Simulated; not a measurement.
# ThCl6Cs2, PBE: a self-consistent calculation at fixed positions

Program: an electronic-structure code (development build), plane waves with its own PAW datasets. The cell is strained, with displaced atoms. It was generated, and needn't be a real material.

## Input

Lengths are in Å, energies in eV and positions fractional. Keys for the starting density, mixing and convergence are left out.

```yaml
crystal:
  lattice:
    - [7.663387, -0.079296, 0.072003]
    - [-3.900366, 6.68604, 0.031311]
    - [0.057099, 0.061637, 6.092595]
  atoms:
    - { symbol: Th, position: [0.974701, 0.047739, 0.022073] }
    - { symbol: Cl, position: [0.116439, 0.751079, 0.267181] }
    - { symbol: Cl, position: [0.173791, 0.396751, 0.263297] }
    - { symbol: Cl, position: [0.679788, 0.83702, 0.312558] }
    - { symbol: Cl, position: [0.817273, 0.143037, 0.727682] }
    - { symbol: Cl, position: [0.319643, 0.139116, 0.788986] }
    - { symbol: Cl, position: [0.825898, 0.656084, 0.794993] }
    - { symbol: Cs, position: [0.384525, 0.70246, 0.71609] }
    - { symbol: Cs, position: [0.667775, 0.309628, 0.233323] }
kpoints:
  mp_grid: { grid: [3, 3, 3], shift: [0.0, 0.0, 0.5] }
magnetization:
  spin_polarized: false
scf:
  occupations: { method: fermi_dirac }
  lower_state_search: "off"
hamiltonian:
  pseudopotentials: { kind: paw }
  xc: pbe
basis:
  ecutwfc: 420
```

## Result

- Free energy: -31069.7015 eV per cell, -3452.1891 eV per atom (its zero depends on the PAW datasets)
- Energy extrapolated to zero smearing: -31069.7015 eV per cell
- Valence electrons: 72
- k-points at the start of the run: 14
- Spin: not polarised

Electrons near each atom are the smooth valence density's integral over a sphere (radii in Å: Th 1.40, Cl 1.28, Cs 1.40). The spheres may overlap, only waves up to 11 Å⁻¹ are summed, and the values aren't ionic charges.

| Atom | Electrons |
|---|---|
| Th 1 | 8.49 |
| Cl 2 | 6.17 |
| Cl 3 | 6.21 |
| Cl 4 | 6.26 |
| Cl 5 | 6.30 |
| Cl 6 | 6.21 |
| Cl 7 | 6.18 |
| Cs 8 | 6.70 |
| Cs 9 | 6.68 |

Long-wave Fourier components of the smooth valence density, as its integral over the cell times exp(-iG·r), in electrons:

| h k l | d, Å | Re | Im |
|---|---|---|---|
| 1 -1 0 | 6.698 | 4.01 | 5.74 |
| 0 1 0 | 6.644 | 6.67 | 1.09 |
| 1 0 0 | 6.578 | 7.97 | 4.21 |
| 0 0 1 | 6.091 | 6.66 | -1.31 |
| 0 1 1 | 4.536 | 5.18 | -0.03 |
| 1 0 1 | 4.529 | 6.96 | -3.44 |
| 1 -1 1 | 4.521 | 8.23 | -0.61 |
| 1 -1 -1 | 4.492 | 5.50 | -5.82 |
| 0 1 -1 | 4.445 | 5.34 | -9.43 |
| 1 0 -1 | 4.411 | 7.33 | 4.85 |
| 1 -2 0 | 3.870 | 5.69 | 3.13 |
| 2 -1 0 | 3.831 | 3.52 | 2.21 |
| 1 1 0 | 3.800 | 3.34 | 2.89 |
| 2 -2 0 | 3.349 | -13.5 | 3.92 |

This state isn't known to be the ground state.
